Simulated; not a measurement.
# Rb3F9V3, a composed functional: a self-consistent calculation at fixed positions

Program: an electronic-structure code (development build), plane waves with its own PAW datasets. The cell is a slab in vacuum. It was generated, and needn't be a real material.

## Input

Lengths are in Å, energies in eV and positions fractional. Keys for the starting density, mixing and convergence are left out.

```yaml
crystal:
  lattice:
    - [4.299256, 0.0, 0.0]
    - [0.043285, -4.260072, 0.0]
    - [0.0, 0.0, 27.94783704]
  atoms:
    - { symbol: Rb, position: [0.942373, 0.979784, 0.31081874] }
    - { symbol: Rb, position: [0.058218, 0.03285, 0.45626944] }
    - { symbol: Rb, position: [0.019351, 0.01054, 0.60672772] }
    - { symbol: F, position: [0.498079, 0.548093, 0.30413803] }
    - { symbol: F, position: [0.544085, 0.441664, 0.45302502] }
    - { symbol: F, position: [0.455053, 0.568487, 0.60609315] }
    - { symbol: F, position: [0.481766, 0.076409, 0.36205017] }
    - { symbol: F, position: [0.470701, 0.062046, 0.5398844] }
    - { symbol: F, position: [0.507906, 0.986095, 0.69267984] }
    - { symbol: F, position: [0.08242, 0.555588, 0.37863076] }
    - { symbol: F, position: [0.991861, 0.509848, 0.52814812] }
    - { symbol: F, position: [0.997089, 0.546284, 0.67782119] }
    - { symbol: V, position: [0.499065, 0.515535, 0.38595951] }
    - { symbol: V, position: [0.511307, 0.576291, 0.53808672] }
    - { symbol: V, position: [0.538818, 0.511566, 0.69586197] }
kpoints:
  mp_grid: { grid: [4, 4, 1], shift: [0.5, 0.5, 0.0] }
magnetization:
  spin_polarized: false
scf:
  occupations: { method: fermi_dirac }
  lower_state_search: "off"
hamiltonian:
  pseudopotentials: { kind: paw }
  xc: { exchange: { rpw86: 0.32, pbe: 0.68 }, correlation: pbe }
efield:
  axis: 3
  dipole_correction: true
  amplitude: -0.21
basis:
  ecutwfc: 420
```

## Result

- Free energy: -25897.0763 eV per cell, -1726.4718 eV per atom (its zero depends on the PAW datasets)
- Energy extrapolated to zero smearing: -25896.5730 eV per cell
- Valence electrons: 129
- k-points at the start of the run: 8
- Spin: not polarised

Electrons near each atom are the smooth valence density's integral over a sphere (radii in Å: Rb 1.40, F 0.96, V 1.40). The spheres may overlap, only waves up to 11 Å⁻¹ are summed, and the values aren't ionic charges.

| Atom | Electrons |
|---|---|
| Rb 1 | 7.50 |
| Rb 2 | 7.48 |
| Rb 3 | 7.49 |
| F 4 | 6.66 |
| F 5 | 6.72 |
| F 6 | 6.71 |
| F 7 | 6.71 |
| F 8 | 6.70 |
| F 9 | 6.67 |
| F 10 | 6.75 |
| F 11 | 6.69 |
| F 12 | 6.68 |
| V 13 | 12.60 |
| V 14 | 12.17 |
| V 15 | 11.78 |

Long-wave Fourier components of the smooth valence density, as its integral over the cell times exp(-iG·r), in electrons:

| h k l | d, Å | Re | Im |
|---|---|---|---|
| 0 0 1 | 27.948 | -88.6 | 2.98 |
| 0 0 2 | 13.974 | 10.4 | 0.31 |
| 0 0 3 | 9.316 | 29.9 | -4.44 |
| 0 0 4 | 6.987 | -12.2 | -1.21 |
| 0 0 5 | 5.590 | -17.1 | 16.7 |
| 0 0 6 | 4.658 | 14.2 | -28.3 |
| 1 0 0 | 4.299 | -32.2 | -2.02 |
| 0 1 0 | 4.260 | -29.6 | 7.38 |
| 1 0 1 | 4.249 | 18.5 | 0.03 |
| 1 0 -1 | 4.249 | 22.7 | 6.92 |
| 0 1 1 | 4.211 | 17.5 | -7.24 |
| 0 1 -1 | 4.211 | 24.3 | 0.14 |
| 1 0 2 | 4.109 | 2.38 | -5.09 |
| 1 0 -2 | 4.109 | -1.53 | -4.08 |

This state isn't known to be the ground state.
